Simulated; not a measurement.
# O2NaNb, PBE with spin-orbit coupling: a self-consistent calculation at fixed positions

Program: an electronic-structure code (development build), plane waves with its own PAW datasets. The cell is a known structure type with other elements put in, at an estimated volume. It was generated, and needn't be a real material.

## Input

Lengths are in Å, energies in eV and positions fractional. Keys for the starting density, mixing and convergence are left out.

```yaml
crystal:
  lattice:
    - [0.0, 2.94497785, 0.0]
    - [2.89864064, -1.47248842, 0.0]
    - [-0.5866782, 1.47248842, -5.47316846]
  atoms:
    - { symbol: O, position: [0.278, 0.761, 0.205] }
    - { symbol: O, position: [0.722, 0.239, 0.795] }
    - { symbol: Na, position: [0.5, 0.5, 0.5] }
    - { symbol: Nb, position: [0.0, 0.0, 0.0], spin: 1, spin_axis: [0.0, 1.0, 0.0] }
kpoints:
  mp_grid: { grid: [7, 6, 4], shift: [0.0, 0.0, 0.5] }
magnetization:
  noncollinear: true
  spin_orbit: true
scf:
  occupations: { method: methfessel_paxton, width: 0.0278 }
hamiltonian:
  pseudopotentials: { kind: paw_fr }
  xc: pbe
basis:
  ecutwfc: 420
```

## Result

- Free energy: -7176.7242 eV per cell, -1794.1811 eV per atom (its zero depends on the PAW datasets)
- Energy extrapolated to zero smearing: -7176.7243 eV per cell
- Valence electrons: 34
- k-points at the start of the run: 84
- Spin: spinor wavefunctions
- Total spin moment of the cell: about (0.1, 0.1, 0.0) μB

Electrons near each atom are the smooth valence density's integral over a sphere (radii in Å: O 0.95, Na 1.40, Nb 1.40). The spheres may overlap, only waves up to 11 Å⁻¹ are summed, and the values aren't ionic charges. The spin moments are the program's own, under a smooth weight round each atom that overlaps its neighbours', so an atom can show some of a neighbour's spin and they needn't add up to the total.

| Atom | Electrons | Spin moment (x, y, z), μB |
|---|---|---|
| O 1 | 5.77 | 0.01, 0.01, 0.01 |
| O 2 | 5.77 | 0.01, 0.01, 0.01 |
| Na 3 | 8.46 | 0.00, 0.00, 0.00 |
| Nb 4 | 11.91 | 0.05, 0.04, 0.02 |

Long-wave Fourier components of the smooth valence density, as the integral over the cell of the density times exp(-iG·r), in electrons:

| h k l | d, Å | Re | Im |
|---|---|---|---|
| 0 0 1 | 5.473 | 5.48 | 0.00 |
| 0 1 0 | 2.882 | 0.57 | 0.00 |
| 0 0 2 | 2.737 | 5.27 | 0.00 |
| 0 1 -1 | 2.670 | 4.49 | 0.00 |
| 1 0 0 | 2.579 | -1.97 | 0.00 |
| 1 -1 1 | 2.579 | -1.97 | 0.00 |
| 1 0 1 | 2.523 | 3.83 | 0.00 |
| 1 -1 0 | 2.523 | 3.83 | 0.00 |
| 0 1 1 | 2.445 | 18.9 | 0.00 |
| 1 0 -1 | 2.180 | 16.1 | 0.00 |
| 1 -1 2 | 2.180 | 16.1 | 0.00 |
| 0 1 -2 | 2.099 | -5.19 | 0.00 |
| 1 0 2 | 2.082 | -3.80 | 0.00 |
| 1 -1 -1 | 2.082 | -3.80 | 0.00 |

This state isn't known to be the ground state.
